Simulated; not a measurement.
# Nb2In2, r2SCAN with spin-orbit coupling: a self-consistent calculation at fixed positions

Program: an electronic-structure code (development build), plane waves with its own PAW datasets. The cell is a known structure type with other elements put in, at an estimated volume. It was generated, and needn't be a real material.

## Input

Lengths are in Å, energies in eV and positions fractional. Keys for the starting density, mixing and convergence are left out.

```yaml
crystal:
  lattice:
    - [0.0, 3.577761, 0.0]
    - [3.577761, 0.0, 0.0]
    - [1.78888, 1.78888, -6.122544]
  atoms:
    - { symbol: Nb, position: [0.0, 0.0, 0.0] }
    - { symbol: Nb, position: [0.75, 0.25, 0.5] }
    - { symbol: In, position: [0.5, 0.5, 0.0] }
    - { symbol: In, position: [0.25, 0.75, 0.5] }
kpoints:
  mp_grid: { grid: [5, 5, 3], shift: [0.5, 0.5, 0.0] }
magnetization:
  noncollinear: true
  spin_orbit: true
scf:
  occupations: { method: fermi_dirac, width: 0.0465 }
hamiltonian:
  pseudopotentials: { kind: paw_fr }
  xc: r2scan
basis:
  ecutwfc: 500
```

## Result

- Free energy: -20315.4205 eV per cell, -5078.8551 eV per atom (its zero depends on the PAW datasets)
- Energy extrapolated to zero smearing: -20315.4030 eV per cell
- Valence electrons: 52
- k-points at the start of the run: 24
- Spin: spinor wavefunctions, with every site's spin moment under 0.01 μB

Electrons near each atom are the smooth valence density's integral over a sphere (radii in Å: Nb 1.40, In 1.40). The spheres may overlap, only waves up to 11 Å⁻¹ are summed, and the values aren't ionic charges.

| Atom | Electrons |
|---|---|
| Nb 1 | 11.50 |
| Nb 2 | 11.50 |
| In 3 | 12.09 |
| In 4 | 12.09 |

Long-wave Fourier components of the smooth valence density, as its integral over the cell times exp(-iG·r), in electrons:

| h k l | d, Å | Re | Im |
|---|---|---|---|
| 0 1 1 | 3.434 | -0.70 | -0.70 |
| 1 0 1 | 3.434 | -0.70 | 0.70 |
| 0 1 0 | 3.434 | -0.70 | 0.70 |
| 1 0 0 | 3.434 | -0.70 | -0.70 |
| 0 0 2 | 3.061 | 29.6 | 0.00 |
| 0 1 2 | 2.691 | -0.93 | 0.93 |
| 0 1 -1 | 2.691 | -0.94 | -0.94 |
| 1 0 2 | 2.691 | -0.93 | -0.93 |
| 1 0 -1 | 2.691 | -0.94 | 0.94 |
| 1 1 0 | 2.338 | 21.1 | 0.00 |
| 1 1 2 | 2.338 | 21.1 | 0.00 |
| 1 -1 1 | 2.338 | 21.1 | 0.00 |
| 1 -1 -1 | 2.338 | 21.1 | 0.00 |
| 0 1 3 | 2.021 | -0.88 | -0.88 |

A later search on this cell and these settings reached a lower state, so the state above isn't the ground state.
